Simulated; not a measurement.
# O2HgK2, a composed functional: a self-consistent calculation at fixed positions

Program: an electronic-structure code (development build), plane waves with its own PAW datasets. The cell is a known structure type with other elements put in, then strained and with its atoms displaced. It was generated, and needn't be a real material.

## Input

Lengths are in Å, energies in eV and positions fractional. Keys for the starting density, mixing and convergence are left out.

```yaml
crystal:
  lattice:
    - [-0.057758, 4.139108, 0.040652]
    - [4.140894, -0.057758, 0.149628]
    - [1.792015, 1.972875, -6.512342]
  atoms:
    - { symbol: O, position: [0.13022, 0.14709, 0.734518] }
    - { symbol: O, position: [0.881833, 0.86266, 0.28921] }
    - { symbol: Hg, position: [0.002337, 0.049886, 0.003514] }
    - { symbol: K, position: [0.349416, 0.346925, 0.310369] }
    - { symbol: K, position: [0.693348, 0.663286, 0.684297] }
kpoints:
  mp_grid: { grid: [5, 5, 3], shift: [0.0, 0.5, 0.0] }
magnetization:
  spin_polarized: false
scf:
  occupations: { method: fermi_dirac }
  lower_state_search: "off"
hamiltonian:
  pseudopotentials: { kind: paw }
  xc: { exchange: rpw86, correlation: vwn5 }
basis:
  ecutwfc: 420
```

## Result

- Free energy: -18305.1215 eV per cell, -3661.0243 eV per atom (its zero depends on the PAW datasets)
- Energy extrapolated to zero smearing: -18305.1215 eV per cell
- Valence electrons: 50
- k-points at the start of the run: 38
- Spin: not polarised

Electrons near each atom are the smooth valence density's integral over a sphere (radii in Å: O 0.95, Hg 1.40, K 1.40). The spheres may overlap, only waves up to 11 Å⁻¹ are summed, and the values aren't ionic charges.

| Atom | Electrons |
|---|---|
| O 1 | 5.77 |
| O 2 | 5.66 |
| Hg 3 | 19.33 |
| K 4 | 7.85 |
| K 5 | 7.86 |

Long-wave Fourier components of the smooth valence density, as the integral over the cell of the density times exp(-iG·r), in electrons:

| h k l | d, Å | Re | Im |
|---|---|---|---|
| 0 0 1 | 6.593 | 9.80 | -0.38 |
| 0 1 0 | 4.028 | 14.2 | -4.64 |
| 1 0 0 | 3.972 | 16.7 | 0.30 |
| 1 0 1 | 3.923 | 13.1 | -0.32 |
| 0 1 1 | 3.861 | 13.9 | -5.52 |
| 0 0 2 | 3.296 | -3.53 | 0.49 |
| 0 1 -1 | 3.128 | 14.4 | -4.58 |
| 1 0 -1 | 3.046 | 15.2 | -1.70 |
| 1 0 2 | 2.981 | 13.8 | -0.17 |
| 1 -1 0 | 2.967 | 30.6 | 2.55 |
| 0 1 2 | 2.905 | 13.5 | -2.91 |
| 1 1 1 | 2.882 | 29.5 | -6.82 |
| 1 -1 1 | 2.744 | 5.74 | 3.58 |
| 1 1 0 | 2.708 | 5.42 | -2.86 |

This state isn't known to be the ground state.
